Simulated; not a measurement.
# B2Pt6Na2, PBEsol: a self-consistent calculation at fixed positions

Program: an electronic-structure code (development build), plane waves with its own PAW datasets. The cell is a slab in vacuum. It was generated, and needn't be a real material.

## Input

Lengths are in Å, energies in eV and positions fractional. Keys for the starting density, mixing and convergence are left out.

```yaml
crystal:
  lattice:
    - [5.596154, 0.0, 0.0]
    - [-0.080298, -5.590093, 0.0]
    - [0.0, 0.0, 20.32693942]
  atoms:
    - { symbol: B, position: [0.473697, 0.612055, 0.50445076] }
    - { symbol: B, position: [0.488475, 0.083946, 0.58183572] }
    - { symbol: Pt, position: [0.748372, 0.849671, 0.5362675] }
    - { symbol: Pt, position: [0.762749, 0.570498, 0.42514883] }
    - { symbol: Pt, position: [0.750651, 0.315796, 0.53348401] }
    - { symbol: Pt, position: [0.228434, 0.331274, 0.54146188] }
    - { symbol: Pt, position: [0.265507, 0.614217, 0.41816428] }
    - { symbol: Pt, position: [0.23148, 0.85003, 0.53954569] }
    - { symbol: Na, position: [0.987852, 0.068907, 0.42193874] }
    - { symbol: Na, position: [0.494168, 0.083165, 0.42487721] }
kpoints:
  mp_grid: { grid: [3, 3, 1], shift: [0.0, 0.5, 0.0] }
magnetization:
  spin_polarized: false
scf:
  occupations: { method: fermi_dirac }
  lower_state_search: "off"
hamiltonian:
  pseudopotentials: { kind: paw }
  xc: pbesol
efield:
  axis: 3
  dipole_correction: true
  amplitude: -0.147
basis:
  ecutwfc: 420
```

## Result

- Free energy: -77556.9129 eV per cell, -7755.6913 eV per atom (its zero depends on the PAW datasets)
- Energy extrapolated to zero smearing: -77556.8296 eV per cell
- Valence electrons: 132
- k-points at the start of the run: 5
- Spin: not polarised

Electrons near each atom are the smooth valence density's integral over a sphere (radii in Å: B 1.15, Pt 1.40, Na 1.40). The spheres may overlap, only waves up to 11 Å⁻¹ are summed, and the values aren't ionic charges.

| Atom | Electrons |
|---|---|
| B 1 | 3.22 |
| B 2 | 2.79 |
| Pt 3 | 17.10 |
| Pt 4 | 16.92 |
| Pt 5 | 17.04 |
| Pt 6 | 16.99 |
| Pt 7 | 16.94 |
| Pt 8 | 17.13 |
| Na 9 | 8.38 |
| Na 10 | 8.38 |

Long-wave Fourier components of the smooth valence density, as its integral over the cell times exp(-iG·r), in electrons:

| h k l | d, Å | Re | Im |
|---|---|---|---|
| 0 0 1 | 20.327 | -122 | -6.74 |
| 0 0 2 | 10.164 | 94.1 | 8.86 |
| 0 0 3 | 6.776 | -56.7 | -3.80 |
| 1 0 0 | 5.596 | -1.16 | 0.01 |
| 0 1 0 | 5.590 | -6.95 | 7.25 |
| 1 0 1 | 5.395 | 1.59 | -0.66 |
| 1 0 -1 | 5.395 | 0.31 | -0.46 |
| 0 1 1 | 5.390 | 11.4 | 1.30 |
| 0 1 -1 | 5.390 | 0.08 | -13.5 |
| 0 0 4 | 5.082 | 19.1 | -8.04 |
| 1 0 2 | 4.902 | -1.87 | 1.93 |
| 1 0 -2 | 4.902 | 1.00 | 1.96 |
| 0 1 2 | 4.898 | -12.1 | -9.33 |
| 0 1 -2 | 4.898 | 6.90 | 15.6 |

This state isn't known to be the ground state.
